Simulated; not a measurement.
# K2O6Ni4, PBE +U: a self-consistent calculation at fixed positions

Program: an electronic-structure code (development build), plane waves with its own PAW datasets. The cell is a known structure type with other elements put in, at an estimated volume. It was generated, and needn't be a real material.

## Input

Lengths are in Å, energies in eV and positions fractional. Keys for the starting density, mixing and convergence are left out.

```yaml
crystal:
  lattice:
    - [1.61316011, 2.79407626, 0.0]
    - [4.83948033, -2.79407626, 0.0]
    - [0.0, 0.0, 8.23574607]
  atoms:
    - { symbol: K, position: [0.0, 0.0, 0.5], spin: 0.0 }
    - { symbol: K, position: [0.5, 0.5, 0.5], spin: 0.0 }
    - { symbol: O, position: [0.0, 0.33333, 0.665], spin: 0.0 }
    - { symbol: O, position: [0.5, 0.83333, 0.665], spin: 0.0 }
    - { symbol: O, position: [0.0, 0.66667, 0.335], spin: 0.0 }
    - { symbol: O, position: [0.5, 0.16667, 0.335], spin: 0.0 }
    - { symbol: O, position: [0.0, 0.0, 0.0], spin: 0.0 }
    - { symbol: O, position: [0.5, 0.5, 0.0], spin: 0.0 }
    - { symbol: Ni, position: [0.0, 0.33333, 0.1647], spin: 2.0 }
    - { symbol: Ni, position: [0.5, 0.83333, 0.1647], spin: -2.0 }
    - { symbol: Ni, position: [0.0, 0.66667, 0.8353], spin: 2.0 }
    - { symbol: Ni, position: [0.5, 0.16667, 0.8353], spin: -2.0 }
kpoints:
  mp_grid: { grid: [6, 3, 3], shift: [0.5, 0.0, 0.5] }
magnetization:
  spin_polarized: true
scf:
  occupations: { method: fermi_dirac }
hamiltonian:
  pseudopotentials: { kind: paw }
  xc: pbe
  hubbard:
    projectors: all-electron-ortho-atomic
    sites: [{ species: Ni, l: d, u: 1.84, j: 0.43 }]
basis:
  ecutwfc: 420
```

## Result

- Free energy: -29825.4855 eV per cell, -2485.4571 eV per atom (its zero depends on the PAW datasets)
- Energy extrapolated to zero smearing: -29825.3493 eV per cell
- Valence electrons: 126
- k-points at the start of the run: 15
- Spin: collinear
- Total spin moment of the cell: about 0.0 μB

Electrons near each atom are the smooth valence density's integral over a sphere (radii in Å: K 1.40, O 0.95, Ni 1.38). The spheres may overlap, only waves up to 11 Å⁻¹ are summed, and the values aren't ionic charges. The spin moments are the program's own, from other spheres that don't overlap.

| Atom | Electrons | Spin moment, μB |
|---|---|---|
| K 1 | 8.25 | -0.01 |
| K 2 | 8.25 | 0.01 |
| O 3 | 5.48 | 0.03 |
| O 4 | 5.48 | -0.03 |
| O 5 | 5.48 | 0.03 |
| O 6 | 5.48 | -0.03 |
| O 7 | 5.48 | -0.03 |
| O 8 | 5.48 | 0.03 |
| Ni 9 | 16.92 | 1.51 |
| Ni 10 | 16.92 | -1.51 |
| Ni 11 | 16.92 | 1.51 |
| Ni 12 | 16.92 | -1.51 |

Long-wave Fourier components of the smooth valence density, as its integral over the cell times exp(-iG·r), in electrons:

| h k l | d, Å | Re | Im |
|---|---|---|---|
| 0 0 1 | 8.236 | 18.3 | 0.00 |
| 0 0 2 | 4.118 | -15.8 | 0.00 |
| 1 1 0 | 2.794 | -16.4 | 0.00 |
| 1 -1 0 | 2.794 | -16.4 | 0.00 |
| 0 2 0 | 2.794 | -16.4 | 0.00 |
| 0 0 3 | 2.745 | -35.7 | 0.00 |
| 1 1 1 | 2.646 | -35.1 | 0.00 |
| 1 1 -1 | 2.646 | 15.8 | 0.00 |
| 1 -1 1 | 2.646 | 15.8 | 0.00 |
| 1 -1 -1 | 2.646 | -35.1 | 0.00 |
| 0 2 1 | 2.646 | 15.8 | 0.00 |
| 0 2 -1 | 2.646 | -35.1 | 0.00 |
| 1 1 2 | 2.312 | -17.0 | 0.00 |
| 1 1 -2 | 2.312 | 75.4 | 0.00 |

This state isn't known to be the ground state.
